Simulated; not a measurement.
# Sn2H8, r2SCAN: a self-consistent calculation at fixed positions

Program: an electronic-structure code (development build), plane waves with its own PAW datasets. The cell is a slab in vacuum. It was generated, and needn't be a real material.

## Input

Lengths are in Å, energies in eV and positions fractional. Keys for the starting density, mixing and convergence are left out.

```yaml
crystal:
  lattice:
    - [5.013349, 0.0, 0.0]
    - [-2.085536, -4.072906, 0.0]
    - [0.0, 0.0, 23.43409465]
  atoms:
    - { symbol: Sn, position: [0.728803, 0.280648, 0.58033667] }
    - { symbol: Sn, position: [0.245947, 0.206503, 0.41511423] }
    - { symbol: H, position: [0.402662, 0.345317, 0.59925562] }
    - { symbol: H, position: [0.034191, 0.645085, 0.56568494] }
    - { symbol: H, position: [0.547217, 0.126537, 0.39596361] }
    - { symbol: H, position: [0.960255, 0.835898, 0.43613033] }
    - { symbol: H, position: [0.62505, 0.014435, 0.52867732] }
    - { symbol: H, position: [0.823259, 0.122146, 0.63728063] }
    - { symbol: H, position: [0.336832, 0.4574, 0.47047944] }
    - { symbol: H, position: [0.154604, 0.359733, 0.36271937] }
kpoints:
  mp_grid: { grid: [4, 5, 1], shift: [0.5, 0.5, 0.0] }
magnetization:
  spin_polarized: false
scf:
  occupations: { method: fermi_dirac, width: 0.0302 }
  lower_state_search: "off"
hamiltonian:
  pseudopotentials: { kind: paw }
  xc: r2scan
efield:
  axis: 3
  dipole_correction: true
basis:
  ecutwfc: 500
```

## Result

- Free energy: -12201.8813 eV per cell, -1220.1881 eV per atom (its zero depends on the PAW datasets)
- Energy extrapolated to zero smearing: -12201.8813 eV per cell
- Valence electrons: 36
- k-points at the start of the run: 10
- Spin: not polarised

Electrons near each atom are the smooth valence density's integral over a sphere (radii in Å: Sn 1.40, H 0.66). The spheres may overlap, only waves up to 11 Å⁻¹ are summed, and the values aren't ionic charges.

| Atom | Electrons |
|---|---|
| Sn 1 | 12.59 |
| Sn 2 | 12.68 |
| H 3 | 0.61 |
| H 4 | 0.66 |
| H 5 | 0.64 |
| H 6 | 0.66 |
| H 7 | 0.70 |
| H 8 | 0.67 |
| H 9 | 0.69 |
| H 10 | 0.73 |

Long-wave Fourier components of the smooth valence density, as its integral over the cell times exp(-iG·r), in electrons:

| h k l | d, Å | Re | Im |
|---|---|---|---|
| 0 0 1 | 23.434 | -30.7 | -0.35 |
| 0 0 2 | 11.717 | 17.0 | 0.39 |
| 0 0 3 | 7.811 | -0.35 | 0.00 |
| 0 0 4 | 5.859 | -13.4 | -0.71 |
| 0 0 5 | 4.687 | 20.5 | 1.39 |
| 1 0 0 | 4.462 | -1.20 | -0.38 |
| 1 0 1 | 4.384 | -9.93 | -0.62 |
| 1 0 -1 | 4.384 | 12.3 | 1.01 |
| 1 0 2 | 4.170 | 17.4 | 1.65 |
| 1 0 -2 | 4.170 | -19.4 | -1.13 |
| 0 1 0 | 4.073 | 0.94 | -21.0 |
| 1 -1 0 | 4.071 | 0.17 | -4.80 |
| 0 1 1 | 4.013 | -0.92 | 15.6 |
| 0 1 -1 | 4.013 | -0.57 | 19.8 |

This state isn't known to be the ground state.
